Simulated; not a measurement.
# Th2Te2O2, a composed functional: a self-consistent calculation at fixed positions

Program: an electronic-structure code (development build), plane waves with its own PAW datasets. The cell matches entry 4329801 of the Crystallography Open Database, at 1.015 times its volume per atom.

## Input

Lengths are in Å, energies in eV and positions fractional. Keys for the starting density, mixing and convergence are left out.

```yaml
crystal:
  lattice:
    - [4.137892, 0.0, 0.0]
    - [0.0, 4.137892, 0.0]
    - [0.0, 0.0, 7.566555]
  atoms:
    - { symbol: Th, position: [0.25, 0.25, 0.17116] }
    - { symbol: Th, position: [0.75, 0.75, 0.82884] }
    - { symbol: Te, position: [0.25, 0.25, 0.63421] }
    - { symbol: Te, position: [0.75, 0.75, 0.36579] }
    - { symbol: O, position: [0.75, 0.25, 0.0] }
    - { symbol: O, position: [0.25, 0.75, 0.0] }
kpoints:
  mp_grid: { grid: [4, 4, 3], shift: [0.5, 0.5, 0.0] }
magnetization:
  spin_polarized: false
scf:
  occupations: { method: fermi_dirac, width: 0.012 }
  lower_state_search: "off"
hamiltonian:
  pseudopotentials: { kind: paw }
  xc: { exchange: r2scan, correlation: pbe }
basis:
  ecutwfc: 500
```

## Result

- Free energy: -41623.4135 eV per cell, -6937.2356 eV per atom (its zero depends on the PAW datasets)
- Energy extrapolated to zero smearing: -41623.4135 eV per cell
- Valence electrons: 68
- k-points at the start of the run: 6
- Spin: not polarised

Electrons near each atom are the smooth valence density's integral over a sphere (radii in Å: Th 1.40, Te 1.40, O 0.95). The spheres may overlap, only waves up to 11 Å⁻¹ are summed, and the values aren't ionic charges.

| Atom | Electrons |
|---|---|
| Th 1 | 8.46 |
| Th 2 | 8.46 |
| Te 3 | 14.29 |
| Te 4 | 14.29 |
| O 5 | 5.77 |
| O 6 | 5.77 |

Long-wave Fourier components of the smooth valence density, as its integral over the cell times exp(-iG·r), in electrons:

| h k l | d, Å | Re | Im |
|---|---|---|---|
| 0 0 1 | 7.567 | 1.37 | 0.00 |
| 0 0 2 | 3.783 | 1.28 | 0.00 |
| 0 1 1 | 3.631 | 7.17 | 0.00 |
| 0 1 -1 | 3.631 | -7.17 | 0.00 |
| 1 0 1 | 3.631 | 7.17 | 0.00 |
| 1 0 -1 | 3.631 | -7.17 | 0.00 |
| 1 1 0 | 2.926 | -16.6 | 0.00 |
| 1 -1 0 | 2.926 | 16.6 | 0.00 |
| 0 1 2 | 2.792 | -23.0 | 0.00 |
| 0 1 -2 | 2.792 | 23.0 | 0.00 |
| 1 0 2 | 2.792 | -23.0 | 0.00 |
| 1 0 -2 | 2.792 | 23.0 | 0.00 |
| 1 1 1 | 2.729 | 17.0 | 0.00 |
| 1 1 -1 | 2.729 | 17.0 | 0.00 |

This state isn't known to be the ground state.
